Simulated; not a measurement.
# Ni6Li2B4, PBE: a self-consistent calculation at fixed positions

Program: an electronic-structure code (development build), plane waves with its own PAW datasets. The cell is a known structure type with other elements put in, at an estimated volume. It was generated, and needn't be a real material.

## Input

Lengths are in Å, energies in eV and positions fractional. Keys for the starting density, mixing and convergence are left out.

```yaml
crystal:
  lattice:
    - [0.0, 2.877728, 0.0]
    - [4.73142, -1.438864, 0.0]
    - [1.615581, 0.0, -8.237749]
  atoms:
    - { symbol: Ni, position: [0.21879, 0.43758, 0.74873] }
    - { symbol: Ni, position: [0.78121, 0.56242, 0.25127] }
    - { symbol: Ni, position: [0.4968, 0.9936, 0.71032] }
    - { symbol: Ni, position: [0.5032, 0.0064, 0.28968] }
    - { symbol: Ni, position: [0.63894, 0.27788, 0.99695] }
    - { symbol: Ni, position: [0.36106, 0.72212, 0.00305] }
    - { symbol: Li, position: [0.13845, 0.2769, 0.47466] }
    - { symbol: Li, position: [0.86155, 0.7231, 0.52534] }
    - { symbol: B, position: [0.155, 0.31, 0.1849] }
    - { symbol: B, position: [0.845, 0.69, 0.8151] }
    - { symbol: B, position: [0.0145, 0.029, 0.8881] }
    - { symbol: B, position: [0.9855, 0.971, 0.1119] }
kpoints:
  mp_grid: { grid: [7, 4, 3], shift: [0.0, 0.0, 0.0] }
magnetization:
  spin_polarized: false
scf:
  occupations: { method: cold, width: 0.1475 }
  lower_state_search: "off"
hamiltonian:
  pseudopotentials: { kind: paw }
  xc: pbe
basis:
  ecutwfc: 420
```

## Result

- Free energy: -36074.2114 eV per cell, -3006.1843 eV per atom (its zero depends on the PAW datasets)
- Energy extrapolated to zero smearing: -36074.2111 eV per cell
- Valence electrons: 126
- k-points at the start of the run: 43
- Spin: not polarised

Electrons near each atom are the smooth valence density's integral over a sphere (radii in Å: Ni 1.38, Li 1.40, B 1.15). The spheres may overlap, only waves up to 11 Å⁻¹ are summed, and the values aren't ionic charges.

| Atom | Electrons |
|---|---|
| Ni 1 | 18.15 |
| Ni 2 | 18.15 |
| Ni 3 | 18.04 |
| Ni 4 | 18.04 |
| Ni 5 | 18.40 |
| Ni 6 | 18.40 |
| Li 7 | 3.14 |
| Li 8 | 3.14 |
| B 9 | 3.20 |
| B 10 | 3.20 |
| B 11 | 3.31 |
| B 12 | 3.31 |

Long-wave Fourier components of the smooth valence density, as its integral over the cell times exp(-iG·r), in electrons:

| h k l | d, Å | Re | Im |
|---|---|---|---|
| 0 0 1 | 8.238 | 26.5 | 0.00 |
| 0 1 0 | 4.643 | -1.34 | 0.00 |
| 0 1 1 | 4.425 | -2.12 | 0.00 |
| 0 0 2 | 4.119 | -24.9 | 0.00 |
| 0 1 -1 | 3.748 | -16.9 | 0.00 |
| 0 1 2 | 3.426 | -1.78 | 0.00 |
| 0 1 -2 | 2.823 | -4.20 | 0.00 |
| 1 0 0 | 2.749 | -31.7 | 0.00 |
| 1 -1 0 | 2.749 | -31.7 | 0.00 |
| 0 0 3 | 2.746 | 37.6 | 0.00 |
| 1 0 1 | 2.653 | 12.9 | 0.00 |
| 1 -1 -1 | 2.653 | 12.9 | 0.00 |
| 0 1 3 | 2.592 | 4.29 | 0.00 |
| 1 0 -1 | 2.564 | -32.9 | 0.00 |

This state isn't known to be the ground state.
